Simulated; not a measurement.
# B2Er, r2SCAN: a self-consistent calculation at fixed positions

Program: an electronic-structure code (development build), plane waves with its own PAW datasets. The cell is strained, with displaced atoms. It was generated, and needn't be a real material.

## Input

Lengths are in Å, energies in eV and positions fractional. Keys for the starting density, mixing and convergence are left out.

```yaml
crystal:
  lattice:
    - [1.539768, 2.862646, -0.053643]
    - [-1.696507, 2.95314, -0.096842]
    - [0.050062, -0.100686, 3.793177]
  atoms:
    - { symbol: B, position: [0.360913, 0.279674, 0.512512] }
    - { symbol: B, position: [0.708812, 0.666263, 0.55567] }
    - { symbol: Er, position: [0.07285, 0.957158, 0.97674] }
kpoints:
  mp_grid: { grid: [6, 6, 5], shift: [0.5, 0.5, 0.0] }
magnetization:
  spin_polarized: false
scf:
  occupations: { method: fermi_dirac }
  lower_state_search: standard
hamiltonian:
  pseudopotentials: { kind: paw }
  xc: r2scan
basis:
  ecutwfc: 500
```

## Result

- Free energy: -12410.8042 eV per cell, -4136.9347 eV per atom (its zero depends on the PAW datasets)
- Energy extrapolated to zero smearing: -12410.6435 eV per cell
- Valence electrons: 28
- k-points at the start of the run: 90
- Spin: not polarised

Electrons near each atom are the smooth valence density's integral over a sphere (radii in Å: B 1.15, Er 1.40). The spheres may overlap, only waves up to 11 Å⁻¹ are summed, and the values aren't ionic charges.

| Atom | Electrons |
|---|---|
| B 1 | 2.99 |
| B 2 | 3.05 |
| Er 3 | 20.27 |

Long-wave Fourier components of the smooth valence density, as its integral over the cell times exp(-iG·r), in electrons:

| h k l | d, Å | Re | Im |
|---|---|---|---|
| 0 0 1 | 3.788 | 12.8 | 3.27 |
| 1 1 0 | 2.902 | 12.1 | -2.57 |
| 0 1 0 | 2.890 | 12.7 | 3.62 |
| 1 0 0 | 2.761 | 11.2 | -5.82 |
| 1 1 -1 | 2.363 | 12.4 | -3.77 |
| 0 1 -1 | 2.352 | 12.7 | 1.80 |
| 1 1 1 | 2.249 | 12.7 | -0.81 |
| 0 1 1 | 2.247 | 10.8 | 4.59 |
| 1 0 -1 | 2.235 | 10.3 | -6.46 |
| 1 0 1 | 2.228 | 11.3 | -3.73 |
| 0 0 2 | 1.894 | 9.64 | 2.42 |
| 1 2 0 | 1.701 | 8.47 | 0.68 |
| 1 1 -2 | 1.625 | 6.67 | -3.59 |
| 2 1 0 | 1.622 | 6.26 | -4.62 |

This state isn't known to be the ground state.
